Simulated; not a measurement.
# LaCo2B2, PBE with spin-orbit coupling: a self-consistent calculation at fixed positions

Program: an electronic-structure code (development build), plane waves with its own PAW datasets. The cell matches entry 1510997 of the Crystallography Open Database, at 1.049 times its volume per atom.

## Input

Lengths are in Å, energies in eV and positions fractional. Keys for the starting density, mixing and convergence are left out.

```yaml
crystal:
  lattice:
    - [0.0, 3.676979, 0.0]
    - [3.676979, 0.0, 0.0]
    - [1.838489, 1.838489, -5.193964]
  atoms:
    - { symbol: La, position: [0.0, 0.0, 0.0] }
    - { symbol: Co, position: [0.75, 0.25, 0.5] }
    - { symbol: Co, position: [0.25, 0.75, 0.5] }
    - { symbol: B, position: [0.375, 0.375, 0.25] }
    - { symbol: B, position: [0.625, 0.625, 0.75] }
kpoints:
  mp_grid: { grid: [5, 5, 4], shift: [0.5, 0.5, 0.5] }
magnetization:
  noncollinear: true
  spin_orbit: true
scf:
  occupations: { method: gaussian, width: 0.1726 }
hamiltonian:
  pseudopotentials: { kind: paw_fr }
  xc: pbe
basis:
  ecutwfc: 420
```

## Result

- Free energy: -16820.7644 eV per cell, -3364.1529 eV per atom (its zero depends on the PAW datasets)
- Energy extrapolated to zero smearing: -16820.7366 eV per cell
- Valence electrons: 51
- k-points at the start of the run: 30
- Spin: spinor wavefunctions, with every site's spin moment under 0.01 μB

Electrons near each atom are the smooth valence density's integral over a sphere (radii in Å: La 1.40, Co 1.39, B 1.15). The spheres may overlap, only waves up to 11 Å⁻¹ are summed, and the values aren't ionic charges.

| Atom | Electrons |
|---|---|
| La 1 | 8.33 |
| Co 2 | 16.81 |
| Co 3 | 16.81 |
| B 4 | 2.58 |
| B 5 | 2.58 |

Long-wave Fourier components of the smooth valence density, as its integral over the cell times exp(-iG·r), in electrons:

| h k l | d, Å | Re | Im |
|---|---|---|---|
| 0 0 1 | 5.194 | -22.9 | 0.00 |
| 0 1 1 | 3.466 | 2.67 | 0.00 |
| 1 0 1 | 3.466 | 2.67 | 0.00 |
| 0 1 0 | 3.466 | 2.67 | 0.00 |
| 1 0 0 | 3.466 | 2.67 | 0.00 |
| 1 1 1 | 2.600 | -18.1 | 0.00 |
| 1 -1 0 | 2.600 | -18.1 | 0.00 |
| 0 0 2 | 2.597 | 24.0 | 0.00 |
| 0 1 2 | 2.521 | 4.16 | 0.00 |
| 0 1 -1 | 2.521 | 4.16 | 0.00 |
| 1 0 2 | 2.521 | 4.16 | 0.00 |
| 1 0 -1 | 2.521 | 4.16 | 0.00 |
| 1 1 0 | 2.325 | 23.8 | 0.00 |
| 1 1 2 | 2.325 | 23.8 | 0.00 |

This state isn't known to be the ground state.
